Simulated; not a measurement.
# TiNaK2F6, PBE +U: a self-consistent calculation at fixed positions

Program: an electronic-structure code (development build), plane waves with its own PAW datasets. The cell is a known structure type with other elements put in, at an estimated volume. It was generated, and needn't be a real material.

## Input

Lengths are in Å, energies in eV and positions fractional. Keys for the starting density, mixing and convergence are left out.

```yaml
crystal:
  lattice:
    - [0.0, 4.25820431, 4.25820431]
    - [4.25820431, 0.0, 4.25820431]
    - [4.25820431, 4.25820431, 0.0]
  symmetry: { detect: false, time_reversal: true }
  atoms:
    - { symbol: Ti, position: [0.0, 0.0, 0.0], spin: 1.0 }
    - { symbol: Na, position: [0.5, 0.5, 0.5] }
    - { symbol: K, position: [0.25, 0.25, 0.25] }
    - { symbol: K, position: [0.75, 0.75, 0.75] }
    - { symbol: F, position: [0.771241095, 0.228758905, 0.228758905] }
    - { symbol: F, position: [0.228758905, 0.771241095, 0.771241095] }
    - { symbol: F, position: [0.228758905, 0.771241095, 0.228758905] }
    - { symbol: F, position: [0.771241095, 0.228758905, 0.771241095] }
    - { symbol: F, position: [0.228758905, 0.228758905, 0.771241095] }
    - { symbol: F, position: [0.771241095, 0.771241095, 0.228758905] }
kpoints:
  mp_grid: { grid: [4, 4, 4], shift: [0.0, 0.0, 0.0] }
magnetization:
  spin_polarized: true
scf:
  occupations: { method: fermi_dirac, width: 0.0725 }
hamiltonian:
  pseudopotentials: { kind: paw }
  xc: pbe
  hubbard:
    projectors: all-electron-ortho-atomic
    sites: [{ species: Ti, l: d, u_eff: 5.62 }]
basis:
  ecutwfc: 420
```

## Result

- Free energy: -11922.7469 eV per cell, -1192.2747 eV per atom (its zero depends on the PAW datasets)
- Energy extrapolated to zero smearing: -11922.7469 eV per cell
- Valence electrons: 81
- k-points at the start of the run: 36
- Spin: collinear
- Total spin moment of the cell: about 1.0 μB

Electrons near each atom are the smooth valence density's integral over a sphere (radii in Å: Ti 1.40, Na 1.40, K 1.40, F 0.96). The spheres may overlap, only waves up to 11 Å⁻¹ are summed, and the values aren't ionic charges. The spin moments are the program's own, from other spheres that don't overlap.

| Atom | Electrons | Spin moment, μB |
|---|---|---|
| Ti 1 | 11.75 | 0.71 |
| Na 2 | 8.39 | 0.00 |
| K 3 | 7.79 | 0.00 |
| K 4 | 7.79 | 0.00 |
| F 5 | 6.75 | 0.01 |
| F 6 | 6.75 | 0.01 |
| F 7 | 6.75 | 0.00 |
| F 8 | 6.75 | 0.00 |
| F 9 | 6.75 | 0.00 |
| F 10 | 6.75 | 0.00 |

Eigenvalues of the Hubbard occupation matrices (spin up; spin down):

- Ti 1 3d: 0.09 0.09 0.18 0.18 0.99; 0.07 0.08 0.08 0.17 0.17

Long-wave Fourier components of the smooth valence density, as its integral over the cell times exp(-iG·r), in electrons:

| h k l | d, Å | Re | Im |
|---|---|---|---|
| 0 1 0 | 4.917 | 6.84 | 0.00 |
| 1 0 0 | 4.917 | 6.81 | 0.00 |
| 1 1 1 | 4.917 | 6.80 | 0.00 |
| 0 0 1 | 4.917 | 6.84 | 0.00 |
| 0 1 1 | 4.258 | 16.5 | 0.00 |
| 1 0 1 | 4.258 | 16.5 | 0.00 |
| 1 1 0 | 4.258 | 16.6 | 0.00 |
| 1 2 1 | 3.011 | 13.6 | 0.00 |
| 1 -1 0 | 3.011 | 13.6 | 0.00 |
| 2 1 1 | 3.011 | 13.6 | 0.00 |
| 0 1 -1 | 3.011 | 13.8 | 0.00 |
| 1 0 -1 | 3.011 | 13.6 | 0.00 |
| 1 1 2 | 3.011 | 13.6 | 0.00 |
| 0 2 1 | 2.568 | -1.19 | 0.00 |

This state isn't known to be the ground state.
